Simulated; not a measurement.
# Cd3Te3F6Li2Zr, r2SCAN: a self-consistent calculation at fixed positions

Program: an electronic-structure code (development build), plane waves with its own PAW datasets. The cell is a stack of two films. It was generated, and needn't be a real material.

## Input

Lengths are in Å, energies in eV and positions fractional. Keys for the starting density, mixing and convergence are left out.

```yaml
crystal:
  lattice:
    - [4.470184, 0.039981, 0.021525]
    - [-0.041365, -4.615002, -0.008331]
    - [0.065068, 0.02434, 13.528777]
  atoms:
    - { symbol: Cd, position: [0.127242, 0.948441, 0.072388] }
    - { symbol: Cd, position: [0.671729, 0.457196, 0.273085] }
    - { symbol: Cd, position: [0.187037, 0.933281, 0.502905] }
    - { symbol: Te, position: [0.178751, 0.456913, 0.168569] }
    - { symbol: Te, position: [0.664549, 0.94443, 0.391252] }
    - { symbol: Te, position: [0.204758, 0.454534, 0.604855] }
    - { symbol: F, position: [0.60799, 0.780218, 0.942596] }
    - { symbol: F, position: [0.608628, 0.302349, 0.839535] }
    - { symbol: F, position: [0.615565, 0.778391, 0.714839] }
    - { symbol: F, position: [0.148288, 0.629908, 0.833321] }
    - { symbol: F, position: [0.162782, 0.13652, 0.718016] }
    - { symbol: F, position: [0.194599, 0.142836, 0.946102] }
    - { symbol: Li, position: [0.897389, 0.479528, 0.945899] }
    - { symbol: Li, position: [0.875179, 0.444969, 0.733602] }
    - { symbol: Zr, position: [0.409348, 0.954265, 0.828211] }
kpoints:
  mp_grid: { grid: [4, 4, 2], shift: [0.5, 0.5, 0.5] }
magnetization:
  spin_polarized: false
scf:
  occupations: { method: fermi_dirac }
  lower_state_search: "off"
hamiltonian:
  pseudopotentials: { kind: paw }
  xc: r2scan
basis:
  ecutwfc: 500
```

## Result

- Free energy: -55263.0720 eV per cell, -3684.2048 eV per atom (its zero depends on the PAW datasets)
- Energy extrapolated to zero smearing: -55263.0164 eV per cell
- Valence electrons: 168
- k-points at the start of the run: 16
- Spin: not polarised

Electrons near each atom are the smooth valence density's integral over a sphere (radii in Å: Cd 1.40, Te 1.40, F 0.96, Li 1.40, Zr 1.40). The spheres may overlap, only waves up to 11 Å⁻¹ are summed, and the values aren't ionic charges.

| Atom | Electrons |
|---|---|
| Cd 1 | 18.97 |
| Cd 2 | 18.86 |
| Cd 3 | 18.92 |
| Te 4 | 14.32 |
| Te 5 | 14.23 |
| Te 6 | 14.36 |
| F 7 | 6.80 |
| F 8 | 6.87 |
| F 9 | 6.77 |
| F 10 | 6.85 |
| F 11 | 6.82 |
| F 12 | 6.85 |
| Li 13 | 3.14 |
| Li 14 | 3.74 |
| Zr 15 | 11.07 |

Long-wave Fourier components of the smooth valence density, as its integral over the cell times exp(-iG·r), in electrons:

| h k l | d, Å | Re | Im |
|---|---|---|---|
| 0 0 1 | 13.528 | 3.32 | 2.69 |
| 0 0 2 | 6.764 | -3.22 | 2.38 |
| 0 1 0 | 4.614 | 10.1 | 7.82 |
| 0 0 3 | 4.509 | -13.0 | 1.14 |
| 1 0 0 | 4.470 | 3.63 | -30.4 |
| 0 1 -1 | 4.372 | 0.57 | -12.7 |
| 0 1 1 | 4.363 | -4.09 | 7.42 |
| 1 0 1 | 4.256 | 22.9 | -7.65 |
| 1 0 -1 | 4.232 | -12.9 | -1.95 |
| 0 1 -2 | 3.818 | 45.4 | -0.87 |
| 0 1 2 | 3.806 | 35.9 | 28.5 |
| 1 0 2 | 3.745 | -17.9 | -57.2 |
| 1 0 -2 | 3.713 | 55.7 | 2.67 |
| 0 0 4 | 3.382 | 2.28 | -7.66 |

This state isn't known to be the ground state.
